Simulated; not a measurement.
# Ni2Ga4Nd2, r2SCAN +U: a self-consistent calculation at fixed positions

Program: an electronic-structure code (development build), plane waves with its own PAW datasets. The cell is strained, with displaced atoms. It was generated, and needn't be a real material.

## Input

Lengths are in Å, energies in eV and positions fractional. Keys for the starting density, mixing and convergence are left out.

```yaml
crystal:
  lattice:
    - [4.113854, -0.062227, 0.035737]
    - [2.187289, -8.433345, -0.083986]
    - [-0.035234, -0.047935, -3.920551]
  atoms:
    - { symbol: Ni, position: [0.402598, 0.18315, 0.471268], spin: 2.0 }
    - { symbol: Ni, position: [0.595027, 0.827455, 0.519502], spin: 2.0 }
    - { symbol: Ga, position: [0.99292, 0.99279, 0.514026] }
    - { symbol: Nd, position: [0.156758, 0.723333, 0.027821], spin: 3.0 }
    - { symbol: Nd, position: [0.872685, 0.247556, 0.016356], spin: 3.0 }
    - { symbol: Ga, position: [0.271124, 0.432529, 0.503305] }
    - { symbol: Ga, position: [0.717732, 0.587261, 0.48879] }
    - { symbol: Ga, position: [0.495912, 0.008269, 0.033039] }
kpoints:
  mp_grid: { grid: [5, 2, 5], shift: [0.5, 0.0, 0.5] }
magnetization:
  spin_polarized: true
scf:
  occupations: { method: fermi_dirac }
hamiltonian:
  pseudopotentials: { kind: paw }
  xc: r2scan
  hubbard:
    projectors: all-electron-ortho-atomic
    sites:
      - { species: Nd, l: f, u_eff: 6.83 }
      - { species: Ni, l: d, u_eff: 1.67 }
basis:
  ecutwfc: 500
```

## Result

- Free energy: -41542.5243 eV per cell, -5192.8155 eV per atom (its zero depends on the PAW datasets)
- Energy extrapolated to zero smearing: -41542.4463 eV per cell
- Valence electrons: 116
- k-points at the start of the run: 26
- Spin: collinear
- Total spin moment of the cell: about 6.7 μB

Electrons near each atom are the smooth valence density's integral over a sphere (radii in Å: Ni 1.38, Ga 1.40, Nd 1.40). The spheres may overlap, only waves up to 11 Å⁻¹ are summed, and the values aren't ionic charges. The spin moments are the program's own, from other spheres that don't overlap.

| Atom | Electrons | Spin moment, μB |
|---|---|---|
| Ni 1 | 18.20 | 0.06 |
| Ni 2 | 18.24 | 0.05 |
| Ga 3 | 12.36 | 0.01 |
| Nd 4 | 11.60 | 3.06 |
| Nd 5 | 11.61 | 3.02 |
| Ga 6 | 12.53 | 0.00 |
| Ga 7 | 12.69 | 0.00 |
| Ga 8 | 12.41 | 0.00 |

Long-wave Fourier components of the smooth valence density, as its integral over the cell times exp(-iG·r), in electrons:

| h k l | d, Å | Re | Im |
|---|---|---|---|
| 0 1 0 | 8.397 | 16.1 | 0.59 |
| 0 2 0 | 4.199 | -3.99 | -3.65 |
| 1 1 0 | 4.023 | -20.5 | 2.07 |
| 1 0 0 | 3.966 | -17.7 | -1.14 |
| 0 0 1 | 3.919 | -33.9 | -5.04 |
| 0 1 1 | 3.586 | 0.33 | -2.72 |
| 0 1 -1 | 3.518 | 6.65 | -1.15 |
| 1 2 0 | 3.364 | 4.77 | -0.28 |
| 1 -1 0 | 3.266 | 4.34 | 2.72 |
| 0 2 1 | 2.901 | -10.2 | -2.71 |
| 0 2 -1 | 2.830 | -0.83 | -4.85 |
| 1 1 -1 | 2.824 | 18.1 | -3.50 |
| 1 0 -1 | 2.821 | 16.5 | -3.37 |
| 0 3 0 | 2.799 | -7.83 | 3.50 |

This state isn't known to be the ground state. An open f shell has many self-consistent states, and a run often ends in a higher one.
